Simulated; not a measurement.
# Pr2TeBr6, PBE: a self-consistent calculation at fixed positions

Program: an electronic-structure code (development build), plane waves with its own PAW datasets. The cell is a known structure type with other elements put in, at an estimated volume. It was generated, and needn't be a real material.

## Input

Lengths are in Å, energies in eV and positions fractional. Keys for the starting density, mixing and convergence are left out.

```yaml
crystal:
  lattice:
    - [0.0, 5.34788315, 5.34788315]
    - [5.34788315, 0.0, 5.34788315]
    - [5.34788315, 5.34788315, 0.0]
  atoms:
    - { symbol: Pr, position: [0.25, 0.25, 0.25] }
    - { symbol: Pr, position: [0.75, 0.75, 0.75] }
    - { symbol: Te, position: [0.0, 0.0, 0.0] }
    - { symbol: Br, position: [0.7532, 0.2468, 0.2468] }
    - { symbol: Br, position: [0.2468, 0.7532, 0.2468] }
    - { symbol: Br, position: [0.2468, 0.7532, 0.7532] }
    - { symbol: Br, position: [0.7532, 0.2468, 0.7532] }
    - { symbol: Br, position: [0.2468, 0.2468, 0.7532] }
    - { symbol: Br, position: [0.7532, 0.7532, 0.2468] }
kpoints:
  mp_grid: { grid: [3, 3, 3], shift: [0.0, 0.0, 0.0] }
magnetization:
  spin_polarized: true
scf:
  occupations: { method: fermi_dirac }
hamiltonian:
  pseudopotentials: { kind: paw }
  xc: pbe
basis:
  ecutwfc: 420
```

## Result

- Free energy: -37553.2555 eV per cell, -4172.5839 eV per atom (its zero depends on the PAW datasets)
- Energy extrapolated to zero smearing: -37553.0749 eV per cell
- Valence electrons: 84
- k-points at the start of the run: 14 (the crystal's symmetry wasn't imposed)
- Spin: collinear
- Total spin moment of the cell: about 6.5 μB

Electrons near each atom are the smooth valence density's integral over a sphere (radii in Å: Pr 1.40, Te 1.40, Br 1.40). The spheres may overlap, only waves up to 11 Å⁻¹ are summed, and the values aren't ionic charges. The spin moments are the program's own, from other spheres that don't overlap.

| Atom | Electrons | Spin moment, μB |
|---|---|---|
| Pr 1 | 10.40 | 2.99 |
| Pr 2 | 10.40 | 2.99 |
| Te 3 | 14.16 | 0.01 |
| Br 4 | 6.08 | 0.00 |
| Br 5 | 6.08 | 0.00 |
| Br 6 | 6.08 | 0.00 |
| Br 7 | 6.08 | 0.00 |
| Br 8 | 6.08 | 0.00 |
| Br 9 | 6.08 | 0.00 |

Long-wave Fourier components of the smooth valence density, as its integral over the cell times exp(-iG·r), in electrons:

| h k l | d, Å | Re | Im |
|---|---|---|---|
| 0 0 1 | 6.175 | 14.3 | 0.00 |
| 0 1 0 | 6.175 | 14.3 | 0.00 |
| 1 0 0 | 6.175 | 14.3 | 0.00 |
| 1 1 1 | 6.175 | 14.3 | 0.00 |
| 0 1 1 | 5.348 | 4.93 | 0.00 |
| 1 0 1 | 5.348 | 4.93 | 0.00 |
| 1 1 0 | 5.348 | 4.93 | 0.00 |
| 0 1 -1 | 3.781 | 17.8 | 0.00 |
| 1 0 -1 | 3.781 | 17.8 | 0.00 |
| 1 1 2 | 3.781 | 17.8 | 0.00 |
| 1 -1 0 | 3.781 | 17.8 | 0.00 |
| 1 2 1 | 3.781 | 17.8 | 0.00 |
| 2 1 1 | 3.781 | 17.8 | 0.00 |
| 0 1 2 | 3.225 | 9.71 | 0.00 |

This state isn't known to be the ground state. An open f shell has many self-consistent states, and a run often ends in a higher one.
